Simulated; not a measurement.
# Ta2O5, PBE: a self-consistent calculation at fixed positions

Program: an electronic-structure code (development build), plane waves with its own PAW datasets. The cell matches entry 2102124 of the Crystallography Open Database, at 1.000 times its volume per atom.

## Input

Lengths are in Å, energies in eV and positions fractional. Keys for the starting density, mixing and convergence are left out.

```yaml
crystal:
  lattice:
    - [2.6126, 2.34955, 0.0]
    - [2.6126, -2.34955, 0.0]
    - [1.82822, 0.0, -5.56057]
  atoms:
    - { symbol: Ta, position: [0.2172, 0.2172, 0.7304] }
    - { symbol: Ta, position: [0.7828, 0.7828, 0.2696] }
    - { symbol: O, position: [0.353, 0.025, 0.066] }
    - { symbol: O, position: [0.975, 0.647, 0.934] }
    - { symbol: O, position: [0.771, 0.409, 0.677] }
    - { symbol: O, position: [0.591, 0.229, 0.323] }
    - { symbol: O, position: [0.201, 0.799, 0.5] }
kpoints:
  mp_grid: { grid: [5, 5, 3], shift: [0.0, 0.0, 0.0] }
magnetization:
  spin_polarized: false
scf:
  occupations: { method: fermi_dirac, width: 0.0155 }
  lower_state_search: "off"
hamiltonian:
  pseudopotentials: { kind: paw }
  xc: pbe
basis:
  ecutwfc: 420
```

## Result

- Free energy: -22702.4742 eV per cell, -3243.2106 eV per atom (its zero depends on the PAW datasets)
- Energy extrapolated to zero smearing: -22702.4742 eV per cell
- Valence electrons: 56
- k-points at the start of the run: 24
- Spin: not polarised

Electrons near each atom are the smooth valence density's integral over a sphere (radii in Å: Ta 1.40, O 0.95). The spheres may overlap, only waves up to 11 Å⁻¹ are summed, and the values aren't ionic charges.

| Atom | Electrons |
|---|---|
| Ta 1 | 12.03 |
| Ta 2 | 12.03 |
| O 3 | 5.76 |
| O 4 | 5.76 |
| O 5 | 6.01 |
| O 6 | 6.01 |
| O 7 | 5.81 |

Long-wave Fourier components of the smooth valence density, as its integral over the cell times exp(-iG·r), in electrons:

| h k l | d, Å | Re | Im |
|---|---|---|---|
| 0 0 1 | 5.561 | -2.67 | 0.00 |
| 0 1 0 | 3.413 | 2.89 | 0.32 |
| 1 0 0 | 3.413 | 2.89 | -0.32 |
| 0 1 1 | 3.235 | 11.1 | -5.64 |
| 1 0 1 | 3.235 | 11.1 | 5.64 |
| 0 0 2 | 2.780 | -6.49 | 0.00 |
| 0 1 -1 | 2.665 | -6.41 | 7.69 |
| 1 0 -1 | 2.665 | -6.41 | -7.69 |
| 1 1 1 | 2.587 | -1.24 | 0.00 |
| 1 1 0 | 2.482 | -7.55 | 0.00 |
| 0 1 2 | 2.425 | -1.94 | 7.56 |
| 1 0 2 | 2.425 | -1.94 | -7.56 |
| 1 -1 0 | 2.350 | -2.00 | -14.3 |
| 1 1 2 | 2.229 | -3.59 | 0.00 |

This state isn't known to be the ground state.
